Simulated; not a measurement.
# LaNi5, a composed functional: a self-consistent calculation at fixed positions

Program: an electronic-structure code (development build), plane waves with its own PAW datasets. The cell is disordered. It was generated, and needn't be a real material.

## Input

Lengths are in Å, energies in eV and positions fractional. Keys for the starting density, mixing and convergence are left out.

```yaml
crystal:
  lattice:
    - [4.255486, 0.781561, -0.615771]
    - [0.008642, 4.927794, 0.185109]
    - [1.152082, -0.224124, 4.479973]
  atoms:
    - { symbol: La, position: [0.565439, 0.618671, 0.814717] }
    - { symbol: Ni, position: [0.556411, 0.290444, 0.278042] }
    - { symbol: Ni, position: [0.378596, 0.885249, 0.335571] }
    - { symbol: Ni, position: [0.141928, 0.307792, 0.627563] }
    - { symbol: Ni, position: [0.873317, 0.924401, 0.440589] }
    - { symbol: Ni, position: [0.052275, 0.504888, 0.179603] }
kpoints:
  mp_grid: { grid: [4, 4, 4], shift: [0.5, 0.5, 0.0] }
magnetization:
  spin_polarized: false
scf:
  occupations: { method: fermi_dirac, width: 0.047 }
  lower_state_search: "off"
hamiltonian:
  pseudopotentials: { kind: paw }
  xc: { exchange: r2scan, correlation: pbesol }
basis:
  ecutwfc: 500
```

## Result

- Free energy: -35521.0303 eV per cell, -5920.1717 eV per atom (its zero depends on the PAW datasets)
- Energy extrapolated to zero smearing: -35520.9961 eV per cell
- Valence electrons: 101
- k-points at the start of the run: 32
- Spin: not polarised

Electrons near each atom are the smooth valence density's integral over a sphere (radii in Å: La 1.40, Ni 1.38). The spheres may overlap, only waves up to 11 Å⁻¹ are summed, and the values aren't ionic charges.

| Atom | Electrons |
|---|---|
| La 1 | 8.44 |
| Ni 2 | 17.86 |
| Ni 3 | 17.93 |
| Ni 4 | 17.65 |
| Ni 5 | 17.85 |
| Ni 6 | 17.71 |

Long-wave Fourier components of the smooth valence density, as its integral over the cell times exp(-iG·r), in electrons:

| h k l | d, Å | Re | Im |
|---|---|---|---|
| 0 1 0 | 4.853 | -4.74 | -7.23 |
| 0 0 1 | 4.607 | -27.2 | -31.7 |
| 1 0 0 | 4.281 | 3.68 | -8.80 |
| 1 1 0 | 3.536 | -14.1 | 7.33 |
| 0 1 -1 | 3.391 | -24.7 | 6.63 |
| 1 0 1 | 3.307 | -1.52 | 9.87 |
| 0 1 1 | 3.294 | -16.6 | -2.03 |
| 1 0 -1 | 2.989 | -5.69 | -7.69 |
| 1 -1 0 | 2.961 | -4.41 | 7.24 |
| 1 1 1 | 2.893 | 14.1 | -7.85 |
| 1 1 -1 | 2.725 | -14.0 | 1.19 |
| 1 -1 1 | 2.596 | -29.6 | 18.9 |
| 0 2 0 | 2.426 | 1.32 | 32.5 |
| 1 -1 -1 | 2.397 | 3.43 | -30.7 |

This state isn't known to be the ground state.
